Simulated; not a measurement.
# Nb4P4S4, PBE: a self-consistent calculation at fixed positions

Program: an electronic-structure code (development build), plane waves with its own PAW datasets. The cell is a slab in vacuum. It was generated, and needn't be a real material.

## Input

Lengths are in Å, energies in eV and positions fractional. Keys for the starting density, mixing and convergence are left out.

```yaml
crystal:
  lattice:
    - [4.630153, 0.0, 0.0]
    - [-0.128144, 3.425498, 0.0]
    - [0.0, 0.0, 24.64267679]
  atoms:
    - { symbol: Nb, position: [0.544709, 0.980952, 0.34670885] }
    - { symbol: Nb, position: [0.057916, 0.417027, 0.58704085] }
    - { symbol: Nb, position: [0.061674, 0.408479, 0.46739805] }
    - { symbol: Nb, position: [0.556687, 0.933231, 0.71345195] }
    - { symbol: P, position: [0.287043, 0.473264, 0.28654805] }
    - { symbol: P, position: [0.800147, 0.95, 0.54054736] }
    - { symbol: P, position: [0.843114, 0.431648, 0.29044131] }
    - { symbol: P, position: [0.320114, 0.959886, 0.5299704] }
    - { symbol: S, position: [0.068611, 0.938175, 0.39326815] }
    - { symbol: S, position: [0.555942, 0.452522, 0.63069595] }
    - { symbol: S, position: [0.571919, 0.441513, 0.43053007] }
    - { symbol: S, position: [0.035479, 0.992335, 0.6704719] }
kpoints:
  mp_grid: { grid: [4, 5, 1], shift: [0.0, 0.0, 0.0] }
magnetization:
  spin_polarized: false
scf:
  occupations: { method: fermi_dirac }
hamiltonian:
  pseudopotentials: { kind: paw }
  xc: pbe
basis:
  ecutwfc: 420
efield:
  axis: 3
  dipole_correction: true
```

## Result

- Free energy: -24844.0128 eV per cell, -2070.3344 eV per atom (its zero depends on the PAW datasets)
- Energy extrapolated to zero smearing: -24843.8768 eV per cell
- Valence electrons: 96
- k-points at the start of the run: 11
- Spin: not polarised

Electrons near each atom are the smooth valence density's integral over a sphere (radii in Å: Nb 1.40, P 1.39, S 1.32). The spheres may overlap, only waves up to 11 Å⁻¹ are summed, and the values aren't ionic charges.

| Atom | Electrons |
|---|---|
| Nb 1 | 11.40 |
| Nb 2 | 11.76 |
| Nb 3 | 11.52 |
| Nb 4 | 11.11 |
| P 5 | 4.77 |
| P 6 | 5.12 |
| P 7 | 4.74 |
| P 8 | 5.01 |
| S 9 | 5.53 |
| S 10 | 5.41 |
| S 11 | 5.49 |
| S 12 | 5.43 |

Long-wave Fourier components of the smooth valence density, as its integral over the cell times exp(-iG·r), in electrons:

| h k l | d, Å | Re | Im |
|---|---|---|---|
| 0 0 1 | 24.643 | -62.7 | 1.97 |
| 0 0 2 | 12.321 | 3.26 | -0.22 |
| 0 0 3 | 8.214 | 19.5 | -2.17 |
| 0 0 4 | 6.161 | -3.43 | 0.47 |
| 0 0 5 | 4.928 | -8.92 | 3.09 |
| 1 0 0 | 4.627 | 0.70 | -0.80 |
| 1 0 1 | 4.548 | -9.02 | 4.04 |
| 1 0 -1 | 4.548 | -6.55 | 2.53 |
| 1 0 2 | 4.332 | 17.0 | -13.9 |
| 1 0 -2 | 4.332 | 19.1 | 0.00 |
| 0 0 6 | 4.107 | -0.02 | -1.23 |
| 1 0 3 | 4.031 | -11.9 | 16.2 |
| 1 0 -3 | 4.031 | -18.7 | -4.11 |
| 1 0 4 | 3.700 | 0.72 | -2.66 |

This state isn't known to be the ground state.
